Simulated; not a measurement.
# Zn2O6C2, PBE: a self-consistent calculation at fixed positions

Program: an electronic-structure code (development build), plane waves with its own PAW datasets. The cell is a crystal's, with a point defect. It was generated, and needn't be a real material. It carries a charge of +2 e.

## Input

Lengths are in Å, energies in eV and positions fractional. Keys for the starting density, mixing and convergence are left out.

```yaml
crystal:
  lattice:
    - [4.718, -0.025212, 0.035396]
    - [-2.380835, 4.222875, -0.007361]
    - [-2.328177, 1.428878, 5.153089]
  atoms:
    - { symbol: Zn, position: [0.983566, 0.983212, 0.969267] }
    - { symbol: Zn, position: [0.483658, 0.508894, 0.496467] }
    - { symbol: O, position: [0.288908, 0.765487, 0.754743] }
    - { symbol: C, position: [0.711945, 0.241386, 0.284328] }
    - { symbol: O, position: [0.530092, 0.733866, 0.780432] }
    - { symbol: O, position: [0.256171, 0.032058, 0.770948] }
    - { symbol: O, position: [0.949214, 0.466427, 0.748974] }
    - { symbol: O, position: [0.520174, 0.31645, 0.265604] }
    - { symbol: C, position: [0.739992, 0.97029, 0.259058] }
    - { symbol: O, position: [0.0508, 0.523179, 0.247816] }
kpoints:
  mp_grid: { grid: [5, 5, 4], shift: [0.5, 0.0, 0.0] }
magnetization:
  spin_polarized: false
scf:
  occupations: { method: fermi_dirac }
hamiltonian:
  pseudopotentials: { kind: paw }
  xc: pbe
total_charge: 2
basis:
  ecutwfc: 420
```

## Result

- Free energy: -10537.9922 eV per cell, -1053.7992 eV per atom (its zero depends on the PAW datasets)
- Energy extrapolated to zero smearing: -10537.9393 eV per cell
- Valence electrons: 66
- k-points at the start of the run: 51
- Spin: not polarised

Electrons near each atom are the smooth valence density's integral over a sphere (radii in Å: Zn 1.40, O 0.95, C 1.06). The spheres may overlap, only waves up to 11 Å⁻¹ are summed, and the values aren't ionic charges.

| Atom | Electrons |
|---|---|
| Zn 1 | 11.23 |
| Zn 2 | 11.32 |
| O 3 | 6.30 |
| C 4 | 5.75 |
| O 5 | 6.18 |
| O 6 | 5.60 |
| O 7 | 5.41 |
| O 8 | 6.20 |
| C 9 | 3.52 |
| O 10 | 5.56 |

Long-wave Fourier components of the smooth valence density, as the integral over the cell of the density times exp(-iG·r), in electrons:

| h k l | d, Å | Re | Im |
|---|---|---|---|
| 0 0 1 | 5.167 | 0.35 | 5.60 |
| 0 1 0 | 4.058 | -4.31 | 3.11 |
| 1 -1 -1 | 3.984 | 2.01 | -0.74 |
| 1 0 0 | 3.976 | -2.32 | -2.43 |
| 0 1 1 | 3.707 | 5.65 | 8.19 |
| 1 -1 0 | 3.664 | 5.65 | -0.28 |
| 1 0 -1 | 3.599 | 7.16 | -1.05 |
| 0 1 -1 | 2.844 | 27.5 | -3.62 |
| 1 0 1 | 2.837 | 24.4 | 2.05 |
| 1 -1 -2 | 2.812 | 25.5 | -0.34 |
| 0 0 2 | 2.583 | -10.9 | 7.43 |
| 0 1 2 | 2.502 | 2.72 | 3.31 |
| 1 -1 1 | 2.493 | -1.16 | -0.78 |
| 1 0 -2 | 2.454 | 1.33 | 2.70 |

This state isn't known to be the ground state.
